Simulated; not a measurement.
# RhTlS2, PBEsol with spin-orbit coupling: a self-consistent calculation at fixed positions

Program: an electronic-structure code (development build), plane waves with its own PAW datasets. The cell is a known structure type with other elements put in, at an estimated volume. It was generated, and needn't be a real material.

## Input

Lengths are in Å, energies in eV and positions fractional. Keys for the starting density, mixing and convergence are left out.

```yaml
crystal:
  lattice:
    - [0.0, -1.89067845, 3.13873714]
    - [0.90505261, -1.65999011, -3.13873714]
    - [7.41743759, 0.0, 0.0]
  atoms:
    - { symbol: Rh, position: [0.5, 0.0, 0.5], spin: 1, spin_axis: [1.0, 0.0, 0.0] }
    - { symbol: Tl, position: [0.0, 0.0, 0.0] }
    - { symbol: S, position: [0.77, 0.54, 0.69] }
    - { symbol: S, position: [0.23, 0.46, 0.31] }
kpoints:
  mp_grid: { grid: [6, 6, 3], shift: [0.0, 0.5, 0.0] }
magnetization:
  noncollinear: true
  spin_orbit: true
scf:
  occupations: { method: fermi_dirac }
hamiltonian:
  pseudopotentials: { kind: paw_fr }
  xc: pbesol
basis:
  ecutwfc: 420
```

## Result

- Free energy: -19442.1923 eV per cell, -4860.5481 eV per atom (its zero depends on the PAW datasets)
- Energy extrapolated to zero smearing: -19442.1613 eV per cell
- Valence electrons: 42
- k-points at the start of the run: 33
- Spin: spinor wavefunctions, with every site's spin moment under 0.01 μB

Electrons near each atom are the smooth valence density's integral over a sphere (radii in Å: Rh 1.40, Tl 1.40, S 1.32). The spheres may overlap, only waves up to 11 Å⁻¹ are summed, and the values aren't ionic charges.

| Atom | Electrons |
|---|---|
| Rh 1 | 16.14 |
| Tl 2 | 11.20 |
| S 3 | 5.23 |
| S 4 | 5.23 |

Long-wave Fourier components of the smooth valence density, as its integral over the cell times exp(-iG·r), in electrons:

| h k l | d, Å | Re | Im |
|---|---|---|---|
| 0 0 1 | 7.109 | -7.98 | 0.00 |
| 0 0 2 | 3.555 | 15.2 | 0.00 |
| 0 1 1 | 3.139 | -3.12 | 0.00 |
| 1 -1 0 | 3.139 | -3.13 | 0.00 |
| 1 0 0 | 3.139 | -3.13 | 0.00 |
| 0 1 0 | 3.042 | 12.7 | 0.00 |
| 1 -1 -1 | 3.042 | 12.7 | 0.00 |
| 1 0 1 | 3.042 | 12.7 | 0.00 |
| 0 1 2 | 2.727 | 19.7 | 0.00 |
| 1 0 -1 | 2.727 | 19.7 | 0.00 |
| 1 -1 1 | 2.727 | 19.7 | 0.00 |
| 0 1 -1 | 2.546 | -1.35 | 0.00 |
| 1 -1 -2 | 2.546 | -1.35 | 0.00 |
| 1 0 2 | 2.546 | -1.35 | 0.00 |

This state isn't known to be the ground state.
